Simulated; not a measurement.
# TaCuN2, HSE06: a self-consistent calculation at fixed positions

Program: an electronic-structure code (development build), plane waves with its own PAW datasets. The cell is strained, with displaced atoms. It was generated, and needn't be a real material.

## Input

Lengths are in Å, energies in eV and positions fractional. Keys for the starting density, mixing and convergence are left out.

```yaml
crystal:
  lattice:
    - [3.09751, -0.004772, -0.009256]
    - [-1.552887, 2.614587, 0.127335]
    - [-0.014402, -1.478839, 5.510547]
  atoms:
    - { symbol: Ta, position: [0.505833, 0.998274, 0.508699] }
    - { symbol: Cu, position: [0.960523, 0.96801, 0.990798], spin: 1.0 }
    - { symbol: "N", position: [0.076582, 0.252912, 0.333494] }
    - { symbol: "N", position: [0.857941, 0.735663, 0.621033] }
kpoints:
  mp_grid: { grid: [4, 4, 2], shift: [0, 0, 0] }
magnetization:
  spin_polarized: true
scf:
  occupations: { method: fermi_dirac, width: 0.0112 }
hamiltonian:
  pseudopotentials: { kind: paw }
  xc: hse06
basis:
  ecutwfc: 420
```

## Result

The hybrid ran on the mesh above. Its free energy and density were then corrected to a 7×7×3 mesh, by adding the change that a PBE run showed between the two meshes.

- Free energy: -17324.3673 eV per cell, -4331.0918 eV per atom (its zero depends on the PAW datasets)
- Valence electrons: 42
- k-points at the start of the run: 20
- Spin: collinear, with every site's spin moment under 0.01 μB

Electrons near each atom are the smooth valence density's integral over a sphere (radii in Å: Ta 1.40, Cu 1.40, N 1.02). The spheres may overlap, only waves up to 11 Å⁻¹ are summed, and the values aren't ionic charges.

| Atom | Electrons |
|---|---|
| Ta 1 | 12.81 |
| Cu 2 | 18.60 |
| N 3 | 5.28 |
| N 4 | 5.56 |

Long-wave Fourier components of the smooth valence density, as its integral over the cell times exp(-iG·r), in electrons:

| h k l | d, Å | Re | Im |
|---|---|---|---|
| 0 0 1 | 5.574 | 1.51 | 0.69 |
| 0 0 2 | 2.787 | 18.5 | 0.51 |
| 1 -1 0 | 2.654 | 11.9 | 1.56 |
| 1 0 0 | 2.644 | 12.6 | 4.60 |
| 0 1 0 | 2.555 | 18.1 | 2.76 |
| 0 1 -1 | 2.537 | 13.0 | 1.01 |
| 1 0 -1 | 2.503 | 18.3 | 2.56 |
| 1 -1 1 | 2.501 | 19.8 | 1.40 |
| 1 -1 -1 | 2.303 | 11.8 | -0.29 |
| 1 0 1 | 2.288 | 11.6 | 1.63 |
| 0 1 1 | 2.155 | 4.08 | 2.62 |
| 0 1 -2 | 2.123 | 11.4 | 2.58 |
| 1 0 -2 | 2.039 | 4.37 | 1.54 |
| 1 -1 2 | 2.033 | 4.17 | 0.65 |

This state isn't known to be the ground state.
